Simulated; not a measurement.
# IrPrRh3, PBE: a self-consistent calculation at fixed positions

Program: an electronic-structure code (development build), plane waves with its own PAW datasets. The cell is a known structure type with other elements put in, at an estimated volume. It was generated, and needn't be a real material.

## Input

Lengths are in Å, energies in eV and positions fractional. Keys for the starting density, mixing and convergence are left out.

```yaml
crystal:
  lattice:
    - [4.308152, 0.0, 0.0]
    - [0.0, 4.308152, 0.0]
    - [0.0, 0.0, 4.308152]
  atoms:
    - { symbol: Ir, position: [0.5, 0.5, 0.5] }
    - { symbol: Pr, position: [0.0, 0.0, 0.0] }
    - { symbol: Rh, position: [0.0, 0.5, 0.5] }
    - { symbol: Rh, position: [0.5, 0.0, 0.5] }
    - { symbol: Rh, position: [0.5, 0.5, 0.0] }
kpoints:
  mp_grid: { grid: [4, 4, 4], shift: [0.5, 0.5, 0.5] }
magnetization:
  spin_polarized: false
scf:
  occupations: { method: gaussian, width: 0.2013 }
  lower_state_search: "off"
hamiltonian:
  pseudopotentials: { kind: paw }
  xc: pbe
basis:
  ecutwfc: 420
```

## Result

- Free energy: -38070.2865 eV per cell, -7614.0573 eV per atom (its zero depends on the PAW datasets)
- Energy extrapolated to zero smearing: -38070.1171 eV per cell
- Valence electrons: 81
- k-points at the start of the run: 4
- Spin: not polarised

Electrons near each atom are the smooth valence density's integral over a sphere (radii in Å: Ir 1.40, Pr 1.40, Rh 1.40). The spheres may overlap, only waves up to 11 Å⁻¹ are summed, and the values aren't ionic charges.

| Atom | Electrons |
|---|---|
| Ir 1 | 18.15 |
| Pr 2 | 10.53 |
| Rh 3 | 17.20 |
| Rh 4 | 17.20 |
| Rh 5 | 17.20 |

Long-wave Fourier components of the smooth valence density, as its integral over the cell times exp(-iG·r), in electrons:

| h k l | d, Å | Re | Im |
|---|---|---|---|
| 0 0 1 | 4.308 | -18.0 | 0.00 |
| 0 1 0 | 4.308 | -18.0 | 0.00 |
| 1 0 0 | 4.308 | -18.0 | 0.00 |
| 0 1 1 | 3.046 | 4.86 | 0.00 |
| 0 1 -1 | 3.046 | 4.86 | 0.00 |
| 1 0 1 | 3.046 | 4.86 | 0.00 |
| 1 0 -1 | 3.046 | 4.86 | 0.00 |
| 1 1 0 | 3.046 | 4.86 | 0.00 |
| 1 -1 0 | 3.046 | 4.86 | 0.00 |
| 1 1 1 | 2.487 | 22.9 | 0.00 |
| 1 1 -1 | 2.487 | 22.9 | 0.00 |
| 1 -1 1 | 2.487 | 22.9 | 0.00 |
| 1 -1 -1 | 2.487 | 22.9 | 0.00 |
| 0 0 2 | 2.154 | 31.8 | 0.00 |

This state isn't known to be the ground state.
